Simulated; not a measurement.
# Ag3Ca3As3, HSE06: a self-consistent calculation at fixed positions

Program: an electronic-structure code (development build), plane waves with its own PAW datasets. The cell is strained, with displaced atoms. It was generated, and needn't be a real material.

## Input

Lengths are in Å, energies in eV and positions fractional. Keys for the starting density, mixing and convergence are left out.

```yaml
crystal:
  lattice:
    - [7.176902, -0.034303, -0.034544]
    - [-3.618158, 6.241709, 0.02534]
    - [-0.020475, 0.005522, 4.2947]
  atoms:
    - { symbol: Ag, position: [0.257338, 0.989054, 0.018194] }
    - { symbol: Ag, position: [0.753842, 0.717604, 0.025422] }
    - { symbol: Ag, position: [0.98857, 0.238052, 0.015528] }
    - { symbol: Ca, position: [0.537092, 0.987256, 0.494359] }
    - { symbol: Ca, position: [0.453723, 0.427035, 0.497238] }
    - { symbol: Ca, position: [0.9421, 0.527816, 0.556722] }
    - { symbol: As, position: [0.337527, 0.662887, 0.017839] }
    - { symbol: As, position: [0.709313, 0.358908, 0.938352] }
    - { symbol: As, position: [0.973771, 0.936672, 0.485348] }
kpoints:
  mp_grid: { grid: [2, 2, 3], shift: [0, 0, 0] }
magnetization:
  spin_polarized: false
scf:
  occupations: { method: fermi_dirac, width: 0.0126 }
hamiltonian:
  pseudopotentials: { kind: paw }
  xc: hse06
basis:
  ecutwfc: 420
```

## Result

The hybrid ran on the mesh above. Its free energy and density were then corrected to a 3×3×4 mesh, by adding the change that a PBE run showed between the two meshes.

- Free energy: -42810.4695 eV per cell, -4756.7188 eV per atom (its zero depends on the PAW datasets)
- Valence electrons: 132
- k-points at the start of the run: 8
- Spin: not polarised

Electrons near each atom are the smooth valence density's integral over a sphere (radii in Å: Ag 1.40, Ca 1.40, As 1.40). The spheres may overlap, only waves up to 11 Å⁻¹ are summed, and the values aren't ionic charges.

| Atom | Electrons |
|---|---|
| Ag 1 | 18.09 |
| Ag 2 | 18.27 |
| Ag 3 | 18.06 |
| Ca 4 | 8.45 |
| Ca 5 | 8.44 |
| Ca 6 | 8.84 |
| As 7 | 14.13 |
| As 8 | 14.54 |
| As 9 | 14.09 |

Long-wave Fourier components of the smooth valence density, as the integral over the cell of the density times exp(-iG·r), in electrons:

| h k l | d, Å | Re | Im |
|---|---|---|---|
| 1 -1 0 | 6.243 | 6.81 | -8.88 |
| 0 1 0 | 6.224 | 4.30 | 5.68 |
| 1 0 0 | 6.192 | 11.2 | 7.51 |
| 0 0 1 | 4.295 | 36.2 | -1.42 |
| 1 -2 0 | 3.607 | 2.76 | -22.2 |
| 2 -1 0 | 3.588 | 16.7 | 15.2 |
| 1 1 0 | 3.578 | 11.6 | -25.3 |
| 1 -1 -1 | 3.554 | -9.93 | 10.0 |
| 1 0 -1 | 3.541 | 5.95 | -1.78 |
| 0 1 1 | 3.539 | 0.16 | -7.62 |
| 0 1 -1 | 3.531 | -10.4 | 5.50 |
| 1 -1 1 | 3.522 | -0.36 | -3.49 |
| 1 0 1 | 3.517 | -4.24 | -2.46 |
| 2 -2 0 | 3.122 | -1.25 | -5.94 |

This state isn't known to be the ground state.
